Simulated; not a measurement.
# Si2Ni2Ce, r2SCAN: a self-consistent calculation at fixed positions

Program: an electronic-structure code (development build), plane waves with its own PAW datasets. The cell is strained, with displaced atoms. It was generated, and needn't be a real material.

## Input

Lengths are in Å, energies in eV and positions fractional. Keys for the starting density, mixing and convergence are left out.

```yaml
crystal:
  lattice:
    - [0.00236, 4.018222, 0.030816]
    - [4.057728, 0.00236, -0.017044]
    - [2.050278, 1.973709, -4.873416]
  atoms:
    - { symbol: Si, position: [0.366496, 0.367814, 0.27226] }
    - { symbol: Si, position: [0.638308, 0.636326, 0.742245] }
    - { symbol: Ni, position: [0.7506, 0.24182, 0.504339] }
    - { symbol: Ni, position: [0.25285, 0.751019, 0.501522] }
    - { symbol: Ce, position: [0.990345, 0.993533, 0.001574] }
kpoints:
  mp_grid: { grid: [5, 5, 4], shift: [0.5, 0.0, 0.0] }
magnetization:
  spin_polarized: false
scf:
  occupations: { method: fermi_dirac }
  lower_state_search: standard
hamiltonian:
  pseudopotentials: { kind: paw }
  xc: r2scan
basis:
  ecutwfc: 500
```

## Result

- Free energy: -19562.4110 eV per cell, -3912.4822 eV per atom (its zero depends on the PAW datasets)
- Energy extrapolated to zero smearing: -19562.3141 eV per cell
- Valence electrons: 56
- k-points at the start of the run: 51
- Spin: not polarised

Electrons near each atom are the smooth valence density's integral over a sphere (radii in Å: Si 1.40, Ni 1.38, Ce 1.40). The spheres may overlap, only waves up to 11 Å⁻¹ are summed, and the values aren't ionic charges.

| Atom | Electrons |
|---|---|
| Si 1 | 3.67 |
| Si 2 | 3.64 |
| Ni 3 | 17.94 |
| Ni 4 | 17.93 |
| Ce 5 | 9.29 |

Long-wave Fourier components of the smooth valence density, as its integral over the cell times exp(-iG·r), in electrons:

| h k l | d, Å | Re | Im |
|---|---|---|---|
| 0 0 1 | 4.880 | -24.6 | 0.53 |
| 0 1 1 | 3.758 | 3.20 | 0.35 |
| 0 1 0 | 3.736 | 4.71 | 0.31 |
| 1 0 0 | 3.735 | 3.65 | 0.43 |
| 1 0 1 | 3.696 | 3.66 | 0.47 |
| 1 1 1 | 2.857 | -20.8 | 0.40 |
| 1 -1 0 | 2.853 | -20.8 | 0.97 |
| 0 1 2 | 2.549 | 4.44 | -0.04 |
| 1 0 -1 | 2.547 | 4.57 | 0.26 |
| 0 1 -1 | 2.528 | 3.12 | 0.15 |
| 1 0 2 | 2.510 | 4.21 | 0.02 |
| 1 -1 -1 | 2.481 | 27.4 | -0.29 |
| 1 1 0 | 2.471 | 27.3 | 0.59 |
| 1 1 2 | 2.460 | 27.2 | -0.37 |

This state isn't known to be the ground state.
